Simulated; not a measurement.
# NaLaS2, a composed functional: a self-consistent calculation at fixed positions

Program: an electronic-structure code (development build), plane waves with its own PAW datasets. The cell is a known structure type with other elements put in, at an estimated volume. It was generated, and needn't be a real material.

## Input

Lengths are in Å, energies in eV and positions fractional. Keys for the starting density, mixing and convergence are left out.

```yaml
crystal:
  lattice:
    - [3.972834, 0.0, 0.0]
    - [-1.986417, 3.440578, 0.0]
    - [-1.986417, 1.146859, 6.967081]
  atoms:
    - { symbol: Na, position: [0.0, 0.0, 0.0] }
    - { symbol: La, position: [0.5, 0.5, 0.5] }
    - { symbol: S, position: [0.23595, 0.76405, 0.70785] }
    - { symbol: S, position: [0.76405, 0.23595, 0.29215] }
kpoints:
  mp_grid: { grid: [3, 3, 2], shift: [0, 0, 0] }
magnetization:
  spin_polarized: false
scf:
  occupations: { method: fermi_dirac }
hamiltonian:
  pseudopotentials: { kind: paw }
  xc:
    exchange: pbe
    correlation: pbe
    exx: { coeff: 0.146, omega: 0.241 }
basis:
  ecutwfc: 420
```

## Result

The hybrid ran on the mesh above. Its free energy and density were then corrected to a 5×5×3 mesh, by adding the change that a PBE run showed between the two meshes.

- Free energy: -9550.9085 eV per cell, -2387.7271 eV per atom (its zero depends on the PAW datasets)
- Valence electrons: 32
- k-points at the start of the run: 8
- Spin: not polarised

Electrons near each atom are the smooth valence density's integral over a sphere (radii in Å: Na 1.40, La 1.40, S 1.32). The spheres may overlap, only waves up to 11 Å⁻¹ are summed, and the values aren't ionic charges.

| Atom | Electrons |
|---|---|
| Na 1 | 8.18 |
| La 2 | 8.37 |
| S 3 | 5.50 |
| S 4 | 5.50 |

Long-wave Fourier components of the smooth valence density, as its integral over the cell times exp(-iG·r), in electrons:

| h k l | d, Å | Re | Im |
|---|---|---|---|
| 0 0 1 | 6.967 | -3.33 | 0.00 |
| 0 0 2 | 3.483 | 6.22 | 0.00 |
| 0 1 0 | 3.395 | 2.72 | 0.00 |
| 1 -1 -1 | 3.395 | 2.72 | 0.00 |
| 1 0 0 | 3.395 | 2.72 | 0.00 |
| 0 1 1 | 3.268 | 5.36 | 0.00 |
| 1 -1 0 | 3.268 | 5.36 | 0.00 |
| 1 0 -1 | 3.268 | 5.36 | 0.00 |
| 0 1 -1 | 2.874 | 15.0 | 0.00 |
| 1 0 1 | 2.874 | 15.0 | 0.00 |
| 1 -1 -2 | 2.874 | 15.0 | 0.00 |
| 0 1 2 | 2.656 | 4.94 | 0.00 |
| 1 -1 1 | 2.656 | 4.95 | 0.00 |
| 1 0 -2 | 2.656 | 4.94 | 0.00 |

This state isn't known to be the ground state.
